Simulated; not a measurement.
# Te2Pt2Zr2, PBEsol with spin-orbit coupling: a self-consistent calculation at fixed positions

Program: an electronic-structure code (development build), plane waves with its own PAW datasets. The cell is a known structure type with other elements put in, then strained and with its atoms displaced. It was generated, and needn't be a real material.

## Input

Lengths are in Å, energies in eV and positions fractional. Keys for the starting density, mixing and convergence are left out.

```yaml
crystal:
  lattice:
    - [4.324896, -0.001931, -0.008056]
    - [-2.16412, 3.784422, -0.056421]
    - [-0.014963, -0.12965, 8.282867]
  atoms:
    - { symbol: Te, position: [0.33567, 0.673918, 0.751602] }
    - { symbol: Te, position: [0.659828, 0.339793, 0.25553] }
    - { symbol: Pt, position: [0.323033, 0.662522, 0.248257] }
    - { symbol: Pt, position: [0.667384, 0.327979, 0.746761] }
    - { symbol: Zr, position: [0.993925, 0.985589, 0.998385] }
    - { symbol: Zr, position: [0.006861, 0.997761, 0.499958] }
kpoints:
  mp_grid: { grid: [5, 5, 2], shift: [0.0, 0.0, 0.0] }
magnetization:
  noncollinear: true
  spin_orbit: true
scf:
  occupations: { method: fermi_dirac }
hamiltonian:
  pseudopotentials: { kind: paw_fr }
  xc: pbesol
basis:
  ecutwfc: 420
```

## Result

- Free energy: -46904.8969 eV per cell, -7817.4828 eV per atom (its zero depends on the PAW datasets)
- Energy extrapolated to zero smearing: -46904.8319 eV per cell
- Valence electrons: 92
- k-points at the start of the run: 26
- Spin: spinor wavefunctions, with every site's spin moment under 0.01 μB

Electrons near each atom are the smooth valence density's integral over a sphere (radii in Å: Te 1.40, Pt 1.40, Zr 1.40). The spheres may overlap, only waves up to 11 Å⁻¹ are summed, and the values aren't ionic charges.

| Atom | Electrons |
|---|---|
| Te 1 | 14.40 |
| Te 2 | 14.40 |
| Pt 3 | 17.23 |
| Pt 4 | 17.23 |
| Zr 5 | 9.75 |
| Zr 6 | 9.76 |

Long-wave Fourier components of the smooth valence density, as its integral over the cell times exp(-iG·r), in electrons:

| h k l | d, Å | Re | Im |
|---|---|---|---|
| 0 0 1 | 8.280 | -0.52 | 0.11 |
| 0 0 2 | 4.140 | -34.7 | 0.36 |
| 0 1 0 | 3.782 | -9.33 | 0.86 |
| 1 -1 0 | 3.756 | -9.78 | -1.42 |
| 1 0 0 | 3.753 | -9.20 | -0.57 |
| 0 1 -1 | 3.482 | -2.99 | -0.23 |
| 1 0 -1 | 3.443 | 4.01 | 0.16 |
| 1 -1 1 | 3.437 | 2.52 | -0.21 |
| 1 -1 -1 | 3.405 | -2.19 | 1.74 |
| 0 1 1 | 3.400 | 3.23 | 2.72 |
| 1 0 1 | 3.394 | -3.56 | -0.50 |
| 0 1 -2 | 2.837 | 29.6 | 0.47 |
| 1 0 -2 | 2.807 | 29.6 | 0.41 |
| 1 -1 2 | 2.799 | 30.0 | -0.05 |

This state isn't known to be the ground state.
